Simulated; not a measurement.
# Nd2P4Ni4K2Cd2Sb2, PBE: a self-consistent calculation at fixed positions

Program: an electronic-structure code (development build), plane waves with its own PAW datasets. The cell is a stack of two films. It was generated, and needn't be a real material.

## Input

Lengths are in Å, energies in eV and positions fractional. Keys for the starting density, mixing and convergence are left out.

```yaml
crystal:
  lattice:
    - [5.132985, 0.00478, 0.031034]
    - [-1.894082, 3.898003, 0.011928]
    - [0.1113, 0.110335, 18.233792]
  atoms:
    - { symbol: Nd, position: [0.389657, 0.451274, 0.145569] }
    - { symbol: Nd, position: [0.6973, 0.606999, 0.336089] }
    - { symbol: P, position: [0.070278, 0.780356, 0.055665] }
    - { symbol: P, position: [0.357686, 0.986408, 0.254082] }
    - { symbol: P, position: [0.508, 0.994069, 0.018393] }
    - { symbol: P, position: [0.82013, 0.157032, 0.225848] }
    - { symbol: Ni, position: [0.025391, 0.722768, 0.189798] }
    - { symbol: Ni, position: [0.291579, 0.891127, 0.388912] }
    - { symbol: Ni, position: [0.875268, 0.138319, 0.081678] }
    - { symbol: Ni, position: [0.157988, 0.335758, 0.295125] }
    - { symbol: K, position: [0.841657, 0.561064, 0.635562] }
    - { symbol: K, position: [0.886637, 0.561456, 0.929796] }
    - { symbol: Cd, position: [0.259544, 0.283759, 0.479537] }
    - { symbol: Cd, position: [0.514411, 0.909234, 0.776333] }
    - { symbol: Sb, position: [0.195237, 0.289514, 0.769716] }
    - { symbol: Sb, position: [0.524739, 0.953969, 0.492671] }
kpoints:
  mp_grid: { grid: [4, 5, 1], shift: [0.5, 0.0, 0.0] }
magnetization:
  spin_polarized: false
scf:
  occupations: { method: fermi_dirac }
  lower_state_search: "off"
hamiltonian:
  pseudopotentials: { kind: paw }
  xc: pbe
basis:
  ecutwfc: 420
```

## Result

- Free energy: -73598.3452 eV per cell, -4599.8966 eV per atom (its zero depends on the PAW datasets)
- Energy extrapolated to zero smearing: -73597.7527 eV per cell
- Valence electrons: 208
- k-points at the start of the run: 10
- Spin: not polarised

Electrons near each atom are the smooth valence density's integral over a sphere (radii in Å: Nd 1.40, P 1.39, Ni 1.38, K 1.40, Cd 1.40, Sb 1.40). The spheres may overlap, only waves up to 11 Å⁻¹ are summed, and the values aren't ionic charges.

| Atom | Electrons |
|---|---|
| Nd 1 | 11.67 |
| Nd 2 | 11.64 |
| P 3 | 4.90 |
| P 4 | 5.35 |
| P 5 | 4.86 |
| P 6 | 5.19 |
| Ni 7 | 18.23 |
| Ni 8 | 17.95 |
| Ni 9 | 17.99 |
| Ni 10 | 18.10 |
| K 11 | 7.83 |
| K 12 | 7.98 |
| Cd 13 | 19.04 |
| Cd 14 | 18.84 |
| Sb 15 | 13.22 |
| Sb 16 | 13.52 |

Long-wave Fourier components of the smooth valence density, as its integral over the cell times exp(-iG·r), in electrons:

| h k l | d, Å | Re | Im |
|---|---|---|---|
| 0 0 1 | 18.232 | -12.3 | -47.1 |
| 0 0 2 | 9.116 | -20.5 | 7.54 |
| 0 0 3 | 6.077 | -23.1 | -40.3 |
| 1 0 0 | 4.618 | 3.26 | -32.3 |
| 0 0 4 | 4.558 | 22.4 | -10.6 |
| 1 0 1 | 4.494 | 10.3 | 4.99 |
| 1 0 -1 | 4.460 | 40.5 | 52.5 |
| 1 0 2 | 4.147 | 16.1 | -12.5 |
| 1 0 -2 | 4.093 | -32.4 | 30.8 |
| 1 -1 0 | 3.947 | -4.92 | 13.2 |
| 0 1 0 | 3.900 | 9.80 | -6.24 |
| 1 -1 1 | 3.859 | -14.3 | -1.14 |
| 1 -1 -1 | 3.856 | 2.46 | 16.5 |
| 0 1 1 | 3.823 | -3.20 | 10.8 |

This state isn't known to be the ground state.
